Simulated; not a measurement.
# Cu2Yb2As4, PBE: a self-consistent calculation at fixed positions

Program: an electronic-structure code (development build), plane waves with its own PAW datasets. The cell is strained, with displaced atoms. It was generated, and needn't be a real material.

## Input

Lengths are in Å, energies in eV and positions fractional. Keys for the starting density, mixing and convergence are left out.

```yaml
crystal:
  lattice:
    - [3.810293, 0.049485, -0.023945]
    - [0.049485, 3.704723, 0.195662]
    - [-0.060723, 0.496183, 9.677734]
  atoms:
    - { symbol: Cu, position: [0.716685, 0.266934, 0.483936] }
    - { symbol: Cu, position: [0.261659, 0.760683, 0.503971] }
    - { symbol: Yb, position: [0.322458, 0.229503, 0.243607] }
    - { symbol: Yb, position: [0.705353, 0.67079, 0.773342] }
    - { symbol: As, position: [0.698635, 0.299676, 0.00283] }
    - { symbol: As, position: [0.262088, 0.777872, 0.996238] }
    - { symbol: As, position: [0.747539, 0.790857, 0.340251] }
    - { symbol: As, position: [0.214239, 0.237148, 0.654109] }
kpoints:
  mp_grid: { grid: [5, 5, 2], shift: [0.0, 0.0, 0.0] }
magnetization:
  spin_polarized: true
scf:
  occupations: { method: fermi_dirac, width: 0.1156 }
hamiltonian:
  pseudopotentials: { kind: paw }
  xc: pbe
basis:
  ecutwfc: 420
```

## Result

- Free energy: -60267.9447 eV per cell, -7533.4931 eV per atom (its zero depends on the PAW datasets)
- Energy extrapolated to zero smearing: -60267.7734 eV per cell
- Valence electrons: 146
- k-points at the start of the run: 26
- Spin: collinear, with every site's spin moment under 0.01 μB

Electrons near each atom are the smooth valence density's integral over a sphere (radii in Å: Cu 1.40, Yb 1.40, As 1.40). The spheres may overlap, only waves up to 11 Å⁻¹ are summed, and the values aren't ionic charges.

| Atom | Electrons |
|---|---|
| Cu 1 | 19.02 |
| Cu 2 | 18.98 |
| Yb 3 | 22.34 |
| Yb 4 | 22.26 |
| As 5 | 14.34 |
| As 6 | 14.21 |
| As 7 | 14.61 |
| As 8 | 14.41 |

Long-wave Fourier components of the smooth valence density, as its integral over the cell times exp(-iG·r), in electrons:

| h k l | d, Å | Re | Im |
|---|---|---|---|
| 0 0 1 | 9.637 | -19.7 | -1.83 |
| 0 0 2 | 4.819 | 9.23 | 6.59 |
| 1 0 0 | 3.809 | -20.0 | 0.61 |
| 0 1 0 | 3.689 | -4.71 | -2.00 |
| 0 1 1 | 3.571 | -21.7 | -9.91 |
| 1 0 -1 | 3.560 | 10.1 | -3.65 |
| 1 0 1 | 3.525 | -14.8 | 7.43 |
| 0 1 -1 | 3.331 | 13.1 | 14.1 |
| 0 0 3 | 3.212 | 2.92 | -0.54 |
| 0 1 2 | 3.088 | -19.2 | 1.53 |
| 1 0 -2 | 3.010 | 29.8 | 1.30 |
| 1 0 2 | 2.967 | -23.8 | -5.62 |
| 0 1 -2 | 2.792 | 21.8 | 3.44 |
| 1 1 0 | 2.687 | 2.46 | -9.15 |

This state isn't known to be the ground state.
